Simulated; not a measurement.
# NbRu, LDA with spin-orbit coupling: a self-consistent calculation at fixed positions

Program: an electronic-structure code (development build), plane waves with its own PAW datasets. The cell matches entry 1538200 of the Crystallography Open Database, at 1.013 times its volume per atom.

## Input

Lengths are in Å, energies in eV and positions fractional. Keys for the starting density, mixing and convergence are left out.

```yaml
crystal:
  lattice:
    - [3.012658, 0.0, 0.0]
    - [0.0, 3.012658, 0.0]
    - [0.0, 0.0, 3.394261]
  atoms:
    - { symbol: Nb, position: [0.0, 0.0, 0.0], spin: 1, spin_axis: [0.0, 0.0, 1.0] }
    - { symbol: Ru, position: [0.5, 0.5, 0.5], spin: 2, spin_axis: [0.0, 0.0, 1.0] }
kpoints:
  mp_grid: { grid: [6, 6, 5], shift: [0.5, 0.5, 0.5] }
magnetization:
  noncollinear: true
  spin_orbit: true
scf:
  occupations: { method: fermi_dirac, width: 0.0516 }
hamiltonian:
  pseudopotentials: { kind: paw_fr }
  xc: lda
basis:
  ecutwfc: 420
```

## Result

- Free energy: -10203.6936 eV per cell, -5101.8468 eV per atom (its zero depends on the PAW datasets)
- Energy extrapolated to zero smearing: -10203.6790 eV per cell
- Valence electrons: 29
- k-points at the start of the run: 18
- Spin: spinor wavefunctions, with every site's spin moment under 0.01 μB

Electrons near each atom are the smooth valence density's integral over a sphere (radii in Å: Nb 1.40, Ru 1.40). The spheres may overlap, only waves up to 11 Å⁻¹ are summed, and the values aren't ionic charges.

| Atom | Electrons |
|---|---|
| Nb 1 | 11.57 |
| Ru 2 | 15.42 |

Long-wave Fourier components of the smooth valence density, as its integral over the cell times exp(-iG·r), in electrons:

| h k l | d, Å | Re | Im |
|---|---|---|---|
| 0 0 1 | 3.394 | -3.03 | 0.00 |
| 0 1 0 | 3.013 | -2.90 | 0.00 |
| 1 0 0 | 3.013 | -2.90 | 0.00 |
| 0 1 1 | 2.253 | 11.5 | 0.00 |
| 0 1 -1 | 2.253 | 11.5 | 0.00 |
| 1 0 1 | 2.253 | 11.5 | 0.00 |
| 1 0 -1 | 2.253 | 11.5 | 0.00 |
| 1 1 0 | 2.130 | 10.5 | 0.00 |
| 1 -1 0 | 2.130 | 10.5 | 0.00 |
| 1 1 1 | 1.804 | -1.74 | 0.00 |
| 1 1 -1 | 1.804 | -1.74 | 0.00 |
| 1 -1 1 | 1.804 | -1.74 | 0.00 |
| 1 -1 -1 | 1.804 | -1.74 | 0.00 |
| 0 0 2 | 1.697 | 6.67 | 0.00 |

This state isn't known to be the ground state.
